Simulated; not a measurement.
# S4GeHgCu2, r2SCAN: a self-consistent calculation at fixed positions

Program: an electronic-structure code (development build), plane waves with its own PAW datasets. The cell matches entry 1532032 of the Crystallography Open Database, at 0.980 times its volume per atom.

## Input

Lengths are in Å, energies in eV and positions fractional. Keys for the starting density, mixing and convergence are left out.

```yaml
crystal:
  lattice:
    - [-2.72497311, 2.72497311, 5.23526762]
    - [2.72497311, -2.72497311, 5.23526762]
    - [2.72497311, 2.72497311, -5.23526762]
  atoms:
    - { symbol: S, position: [0.4, 0.4, 0.5358] }
    - { symbol: S, position: [0.6, 0.1358, 0.0] }
    - { symbol: S, position: [0.8642, 0.8642, 0.4642] }
    - { symbol: S, position: [0.1358, 0.6, 0.0] }
    - { symbol: Ge, position: [0.5, 0.5, 0.0] }
    - { symbol: Hg, position: [0.0, 0.0, 0.0] }
    - { symbol: Cu, position: [0.75, 0.25, 0.5] }
    - { symbol: Cu, position: [0.25, 0.75, 0.5] }
kpoints:
  mp_grid: { grid: [4, 4, 5], shift: [0.5, 0.5, 0.0] }
magnetization:
  spin_polarized: true
scf:
  occupations: { method: fermi_dirac }
hamiltonian:
  pseudopotentials: { kind: paw }
  xc: r2scan
basis:
  ecutwfc: 500
```

## Result

- Free energy: -35019.3911 eV per cell, -4377.4239 eV per atom (its zero depends on the PAW datasets)
- Energy extrapolated to zero smearing: -35019.3904 eV per cell
- Valence electrons: 96
- k-points at the start of the run: 26
- Spin: collinear, with every site's spin moment under 0.01 μB

Electrons near each atom are the smooth valence density's integral over a sphere (radii in Å: S 1.32, Ge 1.40, Hg 1.40, Cu 1.40). The spheres may overlap, only waves up to 11 Å⁻¹ are summed, and the values aren't ionic charges.

| Atom | Electrons |
|---|---|
| S 1 | 5.50 |
| S 2 | 5.50 |
| S 3 | 5.50 |
| S 4 | 5.50 |
| Ge 5 | 13.29 |
| Hg 6 | 18.75 |
| Cu 7 | 18.83 |
| Cu 8 | 18.83 |

Long-wave Fourier components of the smooth valence density, as its integral over the cell times exp(-iG·r), in electrons:

| h k l | d, Å | Re | Im |
|---|---|---|---|
| 1 1 -1 | 5.235 | -7.27 | 0.00 |
| 0 1 0 | 4.834 | 3.35 | 0.00 |
| 0 1 -1 | 4.834 | 3.35 | 0.00 |
| 1 0 0 | 4.834 | 3.35 | 0.00 |
| 1 0 -1 | 4.834 | 3.35 | 0.00 |
| 0 0 1 | 3.854 | -6.38 | 0.00 |
| 1 -1 0 | 3.854 | -6.38 | 0.00 |
| 0 2 -1 | 3.103 | 52.2 | -10.9 |
| 1 1 0 | 3.103 | 52.2 | 10.9 |
| 1 1 -2 | 3.103 | 52.2 | 10.9 |
| 2 0 -1 | 3.103 | 52.2 | -10.9 |
| 1 2 -2 | 2.939 | 3.80 | 0.00 |
| 1 2 -1 | 2.939 | 3.80 | 0.00 |
| 2 1 -2 | 2.939 | 3.80 | 0.00 |

This state isn't known to be the ground state.
